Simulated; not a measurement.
# B2Cl2F2, PBE: a self-consistent calculation at fixed positions

Program: an electronic-structure code (development build), plane waves with its own PAW datasets. The cell is a known structure type with other elements put in, at an estimated volume. It was generated, and needn't be a real material.

## Input

Lengths are in Å, energies in eV and positions fractional. Keys for the starting density, mixing and convergence are left out.

```yaml
crystal:
  lattice:
    - [3.655707, 0.0, 0.0]
    - [0.0, 3.655707, 0.0]
    - [0.0, 0.0, 6.034186]
  atoms:
    - { symbol: B, position: [0.25, 0.25, 0.1911] }
    - { symbol: B, position: [0.75, 0.75, 0.8089] }
    - { symbol: Cl, position: [0.25, 0.25, 0.6497] }
    - { symbol: Cl, position: [0.75, 0.75, 0.3503] }
    - { symbol: F, position: [0.75, 0.25, 0.0] }
    - { symbol: F, position: [0.25, 0.75, 0.0] }
kpoints:
  mp_grid: { grid: [5, 5, 3], shift: [0.5, 0.5, 0.5] }
magnetization:
  spin_polarized: false
scf:
  occupations: { method: fermi_dirac, width: 0.0148 }
  lower_state_search: "off"
hamiltonian:
  pseudopotentials: { kind: paw }
  xc: pbe
basis:
  ecutwfc: 420
```

## Result

- Free energy: -4077.8798 eV per cell, -679.6466 eV per atom (its zero depends on the PAW datasets)
- Energy extrapolated to zero smearing: -4077.8762 eV per cell
- Valence electrons: 34
- k-points at the start of the run: 12
- Spin: not polarised

Electrons near each atom are the smooth valence density's integral over a sphere (radii in Å: B 1.15, Cl 1.28, F 0.96). The spheres may overlap, only waves up to 11 Å⁻¹ are summed, and the values aren't ionic charges.

| Atom | Electrons |
|---|---|
| B 1 | 1.79 |
| B 2 | 1.79 |
| Cl 3 | 6.05 |
| Cl 4 | 6.05 |
| F 5 | 6.59 |
| F 6 | 6.59 |

Long-wave Fourier components of the smooth valence density, as its integral over the cell times exp(-iG·r), in electrons:

| h k l | d, Å | Re | Im |
|---|---|---|---|
| 0 0 1 | 6.034 | 7.76 | 0.00 |
| 0 1 1 | 3.127 | 3.82 | 0.00 |
| 0 1 -1 | 3.127 | -3.82 | 0.00 |
| 1 0 1 | 3.127 | 3.82 | 0.00 |
| 1 0 -1 | 3.127 | -3.82 | 0.00 |
| 0 0 2 | 3.017 | 7.01 | 0.00 |
| 1 1 0 | 2.585 | 3.02 | 0.00 |
| 1 -1 0 | 2.585 | -3.02 | 0.00 |
| 1 1 1 | 2.376 | 11.6 | 0.00 |
| 1 1 -1 | 2.376 | 11.6 | 0.00 |
| 1 -1 1 | 2.376 | -11.6 | 0.00 |
| 1 -1 -1 | 2.376 | -11.6 | 0.00 |
| 0 1 2 | 2.327 | -4.71 | 0.00 |
| 0 1 -2 | 2.327 | 4.71 | 0.00 |

This state isn't known to be the ground state.
